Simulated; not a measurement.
# MnAl2Se4, a composed functional: a self-consistent calculation at fixed positions

Program: an electronic-structure code (development build), plane waves with its own PAW datasets. The cell is a known structure type with other elements put in, then strained and with its atoms displaced. It was generated, and needn't be a real material.

## Input

Lengths are in Å, energies in eV and positions fractional. Keys for the starting density, mixing and convergence are left out.

```yaml
crystal:
  lattice:
    - [0.101133, 5.570067, -0.074528]
    - [5.589959, 0.101133, -0.080904]
    - [2.925671, 2.90941, -5.480985]
  atoms:
    - { symbol: Mn, position: [0.002633, 0.985424, 0.0007] }
    - { symbol: Al, position: [0.752298, 0.234125, 0.508818] }
    - { symbol: Se, position: [0.37481, 0.389747, 0.753775] }
    - { symbol: Se, position: [0.600664, 0.138054, 0.242876] }
    - { symbol: Se, position: [0.888373, 0.863527, 0.733941] }
    - { symbol: Se, position: [0.123444, 0.6201, 0.271353] }
    - { symbol: Al, position: [0.488021, 0.501055, 0.001606] }
kpoints:
  mp_grid: { grid: [4, 4, 4], shift: [0.5, 0.0, 0.0] }
magnetization:
  spin_polarized: false
scf:
  occupations: { method: fermi_dirac }
  lower_state_search: "off"
hamiltonian:
  pseudopotentials: { kind: paw }
  xc: { exchange: { slater: 0.84, pbe: 0.16 }, correlation: pbe }
basis:
  ecutwfc: 420
```

## Result

- Free energy: -26300.3706 eV per cell, -3757.1958 eV per atom (its zero depends on the PAW datasets)
- Energy extrapolated to zero smearing: -26300.1798 eV per cell
- Valence electrons: 85
- k-points at the start of the run: 32
- Spin: not polarised

Electrons near each atom are the smooth valence density's integral over a sphere (radii in Å: Mn 1.40, Al 1.40, Se 1.40). The spheres may overlap, only waves up to 11 Å⁻¹ are summed, and the values aren't ionic charges.

| Atom | Electrons |
|---|---|
| Mn 1 | 14.31 |
| Al 2 | 2.21 |
| Se 3 | 15.07 |
| Se 4 | 15.07 |
| Se 5 | 15.10 |
| Se 6 | 15.12 |
| Al 7 | 2.43 |

Long-wave Fourier components of the smooth valence density, as its integral over the cell times exp(-iG·r), in electrons:

| h k l | d, Å | Re | Im |
|---|---|---|---|
| 0 0 1 | 5.400 | 10.8 | 0.08 |
| 0 1 1 | 5.020 | 9.08 | -0.90 |
| 1 0 1 | 5.001 | 7.58 | 0.74 |
| 0 1 0 | 4.904 | 8.69 | 0.22 |
| 1 0 0 | 4.896 | 10.8 | -1.17 |
| 1 1 1 | 4.015 | 11.9 | 1.49 |
| 1 -1 0 | 3.874 | 11.8 | -4.50 |
| 1 1 2 | 3.285 | 12.0 | -44.5 |
| 1 1 0 | 3.163 | 11.6 | 45.7 |
| 1 -1 -1 | 3.150 | 13.5 | -45.2 |
| 1 -1 1 | 3.146 | 10.1 | 42.9 |
| 0 1 2 | 3.066 | 11.2 | -4.17 |
| 1 0 2 | 3.060 | 15.2 | 2.65 |
| 0 1 -1 | 2.987 | 12.4 | -0.62 |

This state isn't known to be the ground state.
